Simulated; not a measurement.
# O4SrSiLi2, a composed functional: a self-consistent calculation at fixed positions

Program: an electronic-structure code (development build), plane waves with its own PAW datasets. The cell is a known structure type with other elements put in, then strained and with its atoms displaced. It was generated, and needn't be a real material.

## Input

Lengths are in Å, energies in eV and positions fractional. Keys for the starting density, mixing and convergence are left out.

```yaml
crystal:
  lattice:
    - [-2.68556, 2.559362, 3.372104]
    - [2.621568, -2.594379, 3.349517]
    - [2.701583, 2.610402, -3.399401]
  atoms:
    - { symbol: O, position: [0.319661, 0.353591, 0.38769] }
    - { symbol: O, position: [0.653502, 0.988936, 0.955648] }
    - { symbol: O, position: [0.944017, 0.953427, 0.612088] }
    - { symbol: O, position: [0.025766, 0.641508, 0.975174] }
    - { symbol: Sr, position: [0.555251, 0.529649, 0.053383] }
    - { symbol: Si, position: [0.978491, 0.970536, 0.994745] }
    - { symbol: Li, position: [0.736207, 0.222711, 0.449273] }
    - { symbol: Li, position: [0.220924, 0.751909, 0.487205] }
kpoints:
  mp_grid: { grid: [5, 4, 5], shift: [0.0, 0.0, 0.0] }
magnetization:
  spin_polarized: false
scf:
  occupations: { method: fermi_dirac }
  lower_state_search: "off"
hamiltonian:
  pseudopotentials: { kind: paw }
  xc: { exchange: { b88: 0.71, slater: 0.29 }, correlation: pbe }
basis:
  ecutwfc: 420
```

## Result

- Free energy: -6804.3202 eV per cell, -850.5400 eV per atom (its zero depends on the PAW datasets)
- Energy extrapolated to zero smearing: -6804.3202 eV per cell
- Valence electrons: 44
- k-points at the start of the run: 51
- Spin: not polarised

Electrons near each atom are the smooth valence density's integral over a sphere (radii in Å: O 0.95, Sr 1.40, Si 1.40, Li 1.40). The spheres may overlap, only waves up to 11 Å⁻¹ are summed, and the values aren't ionic charges.

| Atom | Electrons |
|---|---|
| O 1 | 5.66 |
| O 2 | 5.87 |
| O 3 | 5.74 |
| O 4 | 5.78 |
| Sr 5 | 8.18 |
| Si 6 | 6.27 |
| Li 7 | 3.23 |
| Li 8 | 3.55 |

Long-wave Fourier components of the smooth valence density, as its integral over the cell times exp(-iG·r), in electrons:

| h k l | d, Å | Re | Im |
|---|---|---|---|
| 1 0 -1 | 4.211 | 0.27 | 1.29 |
| 0 1 0 | 4.135 | -0.26 | 3.34 |
| 0 1 -1 | 4.118 | 0.43 | -0.54 |
| 1 0 0 | 4.077 | 0.97 | 2.90 |
| 0 0 1 | 3.719 | 5.14 | -0.46 |
| 1 -1 0 | 3.697 | 6.84 | 1.17 |
| 1 1 -1 | 3.360 | -3.43 | -1.22 |
| 1 -1 -1 | 2.661 | -3.39 | 1.04 |
| 1 -1 1 | 2.585 | -3.99 | -2.08 |
| 1 1 -2 | 2.519 | 7.46 | 13.8 |
| 2 0 -1 | 2.494 | 7.62 | -13.7 |
| 0 2 -1 | 2.480 | 7.21 | -11.6 |
| 1 1 0 | 2.468 | 3.72 | 11.4 |
| 1 0 -2 | 2.252 | -2.78 | 5.27 |

This state isn't known to be the ground state.
